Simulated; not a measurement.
# Pd6Yb2B2, r2SCAN: a self-consistent calculation at fixed positions

Program: an electronic-structure code (development build), plane waves with its own PAW datasets. The cell is a slab in vacuum. It was generated, and needn't be a real material.

## Input

Lengths are in Å, energies in eV and positions fractional. Keys for the starting density, mixing and convergence are left out.

```yaml
crystal:
  lattice:
    - [4.020683, 0.0, 0.0]
    - [0.01153, -4.016177, 0.0]
    - [0.0, 0.0, 19.562357]
  atoms:
    - { symbol: Pd, position: [0.51183, 0.501451, 0.052678] }
    - { symbol: Pd, position: [0.492186, 0.464917, 0.249722] }
    - { symbol: Pd, position: [0.492823, 0.044476, 0.153738] }
    - { symbol: Pd, position: [0.469085, 0.015861, 0.359615] }
    - { symbol: Pd, position: [0.993973, 0.494319, 0.151578] }
    - { symbol: Pd, position: [0.95969, 0.491605, 0.360988] }
    - { symbol: Yb, position: [0.01921, 0.025187, 0.046848] }
    - { symbol: Yb, position: [0.998861, 0.029998, 0.257962] }
    - { symbol: B, position: [0.505511, 0.503155, 0.156475] }
    - { symbol: B, position: [0.479253, 0.514795, 0.359331] }
kpoints:
  mp_grid: { grid: [5, 5, 1], shift: [0.0, 0.5, 0.0] }
magnetization:
  spin_polarized: false
scf:
  occupations: { method: fermi_dirac }
  lower_state_search: standard
hamiltonian:
  pseudopotentials: { kind: paw }
  xc: r2scan
basis:
  ecutwfc: 500
```

## Result

- Free energy: -69839.8572 eV per cell, -6983.9857 eV per atom (its zero depends on the PAW datasets)
- Energy extrapolated to zero smearing: -69839.6956 eV per cell
- Valence electrons: 162
- k-points at the start of the run: 13
- Spin: not polarised

Electrons near each atom are the smooth valence density's integral over a sphere (radii in Å: Pd 1.40, Yb 1.40, B 1.15). The spheres may overlap, only waves up to 11 Å⁻¹ are summed, and the values aren't ionic charges.

| Atom | Electrons |
|---|---|
| Pd 1 | 17.60 |
| Pd 2 | 18.03 |
| Pd 3 | 18.00 |
| Pd 4 | 17.68 |
| Pd 5 | 17.92 |
| Pd 6 | 17.67 |
| Yb 7 | 22.17 |
| Yb 8 | 22.36 |
| B 9 | 4.19 |
| B 10 | 3.41 |

Long-wave Fourier components of the smooth valence density, as its integral over the cell times exp(-iG·r), in electrons:

| h k l | d, Å | Re | Im |
|---|---|---|---|
| 0 0 1 | 19.562 | 35.8 | -115 |
| 0 0 2 | 9.781 | -27.0 | -19.5 |
| 0 0 3 | 6.521 | 22.5 | -18.8 |
| 0 0 4 | 4.891 | -8.52 | -28.3 |
| 1 0 0 | 4.021 | 5.85 | -1.25 |
| 0 1 0 | 4.016 | 5.27 | -15.8 |
| 1 0 1 | 3.938 | 3.54 | -4.24 |
| 1 0 -1 | 3.938 | 4.51 | 1.06 |
| 0 1 1 | 3.934 | -9.05 | -6.40 |
| 0 1 -1 | 3.934 | 15.8 | -1.15 |
| 0 0 5 | 3.913 | 7.98 | -7.32 |
| 1 0 2 | 3.719 | 0.02 | -0.88 |
| 1 0 -2 | 3.719 | 2.46 | -0.21 |
| 0 1 2 | 3.715 | -3.13 | 6.40 |

This state isn't known to be the ground state.
